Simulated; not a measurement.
# F6KRb2Bi, PBE: a self-consistent calculation at fixed positions

Program: an electronic-structure code (development build), plane waves with its own PAW datasets. The cell is strained, with displaced atoms. It was generated, and needn't be a real material.

## Input

Lengths are in Å, energies in eV and positions fractional. Keys for the starting density, mixing and convergence are left out.

```yaml
crystal:
  lattice:
    - [0.058433, 4.80087, 4.831866]
    - [4.840087, 0.049161, 4.841138]
    - [4.848731, 4.818787, 0.040517]
  atoms:
    - { symbol: F, position: [0.774301, 0.219785, 0.235027] }
    - { symbol: F, position: [0.239307, 0.748192, 0.233905] }
    - { symbol: F, position: [0.248433, 0.757924, 0.762719] }
    - { symbol: F, position: [0.764067, 0.23697, 0.76613] }
    - { symbol: F, position: [0.230406, 0.23413, 0.749129] }
    - { symbol: F, position: [0.758151, 0.76021, 0.223141] }
    - { symbol: K, position: [0.498134, 0.50104, 0.507082] }
    - { symbol: Rb, position: [0.228583, 0.251476, 0.245584] }
    - { symbol: Rb, position: [0.74204, 0.746986, 0.751413] }
    - { symbol: Bi, position: [0.994132, 0.008949, 0.993685] }
kpoints:
  mp_grid: { grid: [3, 3, 3], shift: [0.0, 0.0, 0.0] }
magnetization:
  spin_polarized: false
scf:
  occupations: { method: fermi_dirac }
  lower_state_search: "off"
hamiltonian:
  pseudopotentials: { kind: paw }
  xc: pbe
basis:
  ecutwfc: 420
```

## Result

- Free energy: -25328.7213 eV per cell, -2532.8721 eV per atom (its zero depends on the PAW datasets)
- Energy extrapolated to zero smearing: -25328.7213 eV per cell
- Valence electrons: 84
- k-points at the start of the run: 14
- Spin: not polarised

Electrons near each atom are the smooth valence density's integral over a sphere (radii in Å: F 0.96, K 1.40, Rb 1.40, Bi 1.40). The spheres may overlap, only waves up to 11 Å⁻¹ are summed, and the values aren't ionic charges.

| Atom | Electrons |
|---|---|
| F 1 | 6.69 |
| F 2 | 6.67 |
| F 3 | 6.67 |
| F 4 | 6.69 |
| F 5 | 6.68 |
| F 6 | 6.67 |
| K 7 | 7.91 |
| Rb 8 | 7.42 |
| Rb 9 | 7.42 |
| Bi 10 | 12.66 |

Long-wave Fourier components of the smooth valence density, as its integral over the cell times exp(-iG·r), in electrons:

| h k l | d, Å | Re | Im |
|---|---|---|---|
| 1 1 1 | 5.606 | 8.63 | 0.72 |
| 0 0 1 | 5.543 | 8.31 | 0.85 |
| 0 1 0 | 5.530 | 7.39 | -0.35 |
| 1 0 0 | 5.516 | 8.28 | 0.30 |
| 1 1 0 | 4.816 | 18.6 | -1.63 |
| 0 1 1 | 4.815 | 18.6 | 0.31 |
| 1 0 1 | 4.785 | 18.5 | 0.23 |
| 1 2 1 | 3.423 | 12.9 | -1.22 |
| 1 1 2 | 3.418 | 12.5 | 3.30 |
| 2 1 1 | 3.405 | 12.6 | -0.88 |
| 1 0 -1 | 3.388 | 12.5 | 2.48 |
| 0 1 -1 | 3.384 | 12.4 | 0.36 |
| 1 -1 0 | 3.370 | 12.5 | 4.24 |
| 1 2 2 | 2.923 | 2.74 | 0.65 |

This state isn't known to be the ground state.
